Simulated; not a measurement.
# NaI, a composed functional: a self-consistent calculation at fixed positions

Program: an electronic-structure code (development build), plane waves with its own PAW datasets. The cell is a known structure type with other elements put in, then strained and with its atoms displaced. It was generated, and needn't be a real material.

## Input

Lengths are in Å, energies in eV and positions fractional. Keys for the starting density, mixing and convergence are left out.

```yaml
crystal:
  lattice:
    - [3.957985, 0.011532, 0.002212]
    - [0.011532, 3.937534, -0.015863]
    - [0.002212, -0.015863, 3.979066]
  atoms:
    - { symbol: Na, position: [0.520417, 0.493435, 0.499762] }
    - { symbol: I, position: [0.990956, 0.998636, 0.011422] }
kpoints:
  mp_grid: { grid: [5, 5, 5], shift: [0.0, 0.5, 0.5] }
magnetization:
  spin_polarized: false
scf:
  occupations: { method: cold, width: 0.1833 }
  lower_state_search: "off"
hamiltonian:
  pseudopotentials: { kind: paw }
  xc:
    exchange: { pbe: { weight: 1.0, kappa: 0.792, mu: 0.225 } }
    correlation: pbesol
basis:
  ecutwfc: 420
```

## Result

- Free energy: -9018.8837 eV per cell, -4509.4418 eV per atom (its zero depends on the PAW datasets)
- Energy extrapolated to zero smearing: -9018.8837 eV per cell
- Valence electrons: 26
- k-points at the start of the run: 63
- Spin: not polarised

Electrons near each atom are the smooth valence density's integral over a sphere (radii in Å: Na 1.40, I 1.40). The spheres may overlap, only waves up to 11 Å⁻¹ are summed, and the values aren't ionic charges.

| Atom | Electrons |
|---|---|
| Na 1 | 8.16 |
| I 2 | 15.17 |

Long-wave Fourier components of the smooth valence density, as its integral over the cell times exp(-iG·r), in electrons:

| h k l | d, Å | Re | Im |
|---|---|---|---|
| 0 0 1 | 3.979 | 5.16 | -0.91 |
| 1 0 0 | 3.958 | 5.21 | 1.65 |
| 0 1 0 | 3.937 | 5.14 | -0.20 |
| 0 1 -1 | 2.810 | 16.0 | 1.02 |
| 1 0 1 | 2.808 | 15.9 | -0.96 |
| 1 0 -1 | 2.804 | 15.8 | 0.38 |
| 1 1 0 | 2.800 | 15.9 | 0.06 |
| 0 1 1 | 2.788 | 15.9 | -0.32 |
| 1 -1 0 | 2.783 | 15.8 | -0.63 |
| 1 1 -1 | 2.295 | 1.74 | 1.56 |
| 1 -1 1 | 2.288 | 1.86 | 0.80 |
| 1 1 1 | 2.284 | 1.79 | 0.45 |
| 1 -1 -1 | 2.274 | 1.77 | 1.90 |
| 0 0 2 | 1.990 | 11.6 | -0.90 |

This state isn't known to be the ground state.
